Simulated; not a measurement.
# CrCs2F6, PBE: a self-consistent calculation at fixed positions

Program: an electronic-structure code (development build), plane waves with its own PAW datasets. The cell is a known structure type with other elements put in, at an estimated volume. It was generated, and needn't be a real material.

## Input

Lengths are in Å, energies in eV and positions fractional. Keys for the starting density, mixing and convergence are left out.

```yaml
crystal:
  lattice:
    - [0.0, 4.313257, 4.313257]
    - [4.313257, 0.0, 4.313257]
    - [4.313257, 4.313257, 0.0]
  atoms:
    - { symbol: Cr, position: [0.0, 0.0, 0.0] }
    - { symbol: Cs, position: [0.25, 0.25, 0.25] }
    - { symbol: Cs, position: [0.75, 0.75, 0.75] }
    - { symbol: F, position: [0.798, 0.202, 0.202] }
    - { symbol: F, position: [0.202, 0.798, 0.202] }
    - { symbol: F, position: [0.202, 0.798, 0.798] }
    - { symbol: F, position: [0.798, 0.202, 0.798] }
    - { symbol: F, position: [0.202, 0.202, 0.798] }
    - { symbol: F, position: [0.798, 0.798, 0.202] }
kpoints:
  mp_grid: { grid: [4, 4, 4], shift: [0.0, 0.0, 0.0] }
magnetization:
  spin_polarized: true
  magnetic_field: 53.24
scf:
  occupations: { method: fermi_dirac }
hamiltonian:
  pseudopotentials: { kind: paw }
  xc: pbe
basis:
  ecutwfc: 420
```

## Result

- Free energy: -19576.7534 eV per cell, -2175.1948 eV per atom (its zero depends on the PAW datasets)
- Energy extrapolated to zero smearing: -19576.6599 eV per cell
- Valence electrons: 74
- k-points at the start of the run: 8
- Spin: collinear
- Total spin moment of the cell: about 2.0 μB

Electrons near each atom are the smooth valence density's integral over a sphere (radii in Å: Cr 1.40, Cs 1.40, F 0.96). The spheres may overlap, only waves up to 11 Å⁻¹ are summed, and the values aren't ionic charges. The spin moments are the program's own, from other spheres that don't overlap.

| Atom | Electrons | Spin moment, μB |
|---|---|---|
| Cr 1 | 16.87 | 1.48 |
| Cs 2 | 6.72 | 0.00 |
| Cs 3 | 6.72 | 0.00 |
| F 4 | 6.77 | 0.02 |
| F 5 | 6.77 | 0.02 |
| F 6 | 6.77 | 0.02 |
| F 7 | 6.77 | 0.02 |
| F 8 | 6.77 | 0.02 |
| F 9 | 6.77 | 0.02 |

Long-wave Fourier components of the smooth valence density, as its integral over the cell times exp(-iG·r), in electrons:

| h k l | d, Å | Re | Im |
|---|---|---|---|
| 0 0 1 | 4.981 | 23.1 | 0.00 |
| 0 1 0 | 4.981 | 23.1 | 0.00 |
| 1 0 0 | 4.981 | 23.1 | 0.00 |
| 1 1 1 | 4.981 | 23.1 | 0.00 |
| 0 1 1 | 4.313 | 15.6 | 0.00 |
| 1 0 1 | 4.313 | 15.6 | 0.00 |
| 1 1 0 | 4.313 | 15.6 | 0.00 |
| 0 1 -1 | 3.050 | 8.29 | 0.00 |
| 1 0 -1 | 3.050 | 8.29 | 0.00 |
| 1 1 2 | 3.050 | 8.29 | 0.00 |
| 1 2 1 | 3.050 | 8.29 | 0.00 |
| 1 -1 0 | 3.050 | 8.29 | 0.00 |
| 2 1 1 | 3.050 | 8.29 | 0.00 |
| 0 1 2 | 2.601 | 6.36 | 0.00 |

This state isn't known to be the ground state.
